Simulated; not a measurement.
# Hg6Ni3Lu2, PBEsol: a self-consistent calculation at fixed positions

Program: an electronic-structure code (development build), plane waves with its own PAW datasets. The cell is a known structure type with other elements put in, at an estimated volume. It was generated, and needn't be a real material.

## Input

Lengths are in Å, energies in eV and positions fractional. Keys for the starting density, mixing and convergence are left out.

```yaml
crystal:
  lattice:
    - [4.859352, 5.493042, 0.0]
    - [4.859352, -5.493042, 0.0]
    - [0.0, 0.0, -4.380422]
  atoms:
    - { symbol: Hg, position: [0.391, 0.077, 0.5] }
    - { symbol: Hg, position: [0.609, 0.923, 0.5] }
    - { symbol: Hg, position: [0.077, 0.391, 0.5] }
    - { symbol: Hg, position: [0.923, 0.609, 0.5] }
    - { symbol: Ni, position: [0.0, 0.0, 0.5] }
    - { symbol: Hg, position: [0.376, 0.376, 0.5] }
    - { symbol: Hg, position: [0.624, 0.624, 0.5] }
    - { symbol: Ni, position: [0.223, 0.223, 0.0] }
    - { symbol: Ni, position: [0.777, 0.777, 0.0] }
    - { symbol: Lu, position: [0.2768, 0.7232, 0.0] }
    - { symbol: Lu, position: [0.7232, 0.2768, 0.0] }
kpoints:
  mp_grid: { grid: [3, 3, 4], shift: [0.0, 0.0, 0.5] }
magnetization:
  spin_polarized: false
scf:
  occupations: { method: fermi_dirac }
  lower_state_search: "off"
hamiltonian:
  pseudopotentials: { kind: paw }
  xc: pbesol
basis:
  ecutwfc: 420
```

## Result

- Free energy: -128627.2388 eV per cell, -11693.3853 eV per atom (its zero depends on the PAW datasets)
- Energy extrapolated to zero smearing: -128627.1277 eV per cell
- Valence electrons: 224
- k-points at the start of the run: 8
- Spin: not polarised

Electrons near each atom are the smooth valence density's integral over a sphere (radii in Å: Hg 1.40, Ni 1.38, Lu 1.40). The spheres may overlap, only waves up to 11 Å⁻¹ are summed, and the values aren't ionic charges.

| Atom | Electrons |
|---|---|
| Hg 1 | 19.71 |
| Hg 2 | 19.71 |
| Hg 3 | 19.71 |
| Hg 4 | 19.71 |
| Ni 5 | 17.14 |
| Hg 6 | 19.63 |
| Hg 7 | 19.63 |
| Ni 8 | 17.38 |
| Ni 9 | 17.38 |
| Lu 10 | 22.59 |
| Lu 11 | 22.59 |

Long-wave Fourier components of the smooth valence density, as its integral over the cell times exp(-iG·r), in electrons:

| h k l | d, Å | Re | Im |
|---|---|---|---|
| 0 1 0 | 7.279 | -6.80 | 0.00 |
| 1 0 0 | 7.279 | -6.80 | 0.00 |
| 1 -1 0 | 5.493 | 15.8 | 0.00 |
| 1 1 0 | 4.859 | -36.3 | 0.00 |
| 0 0 1 | 4.380 | -38.4 | 0.00 |
| 0 1 1 | 3.753 | 1.24 | 0.00 |
| 0 1 -1 | 3.753 | 1.24 | 0.00 |
| 1 0 1 | 3.753 | 1.24 | 0.00 |
| 1 0 -1 | 3.753 | 1.24 | 0.00 |
| 0 2 0 | 3.640 | -26.2 | 0.00 |
| 2 0 0 | 3.640 | -26.2 | 0.00 |
| 1 -2 0 | 3.427 | 11.9 | 0.00 |
| 2 -1 0 | 3.427 | 11.9 | 0.00 |
| 1 -1 1 | 3.425 | -25.9 | 0.00 |

This state isn't known to be the ground state.
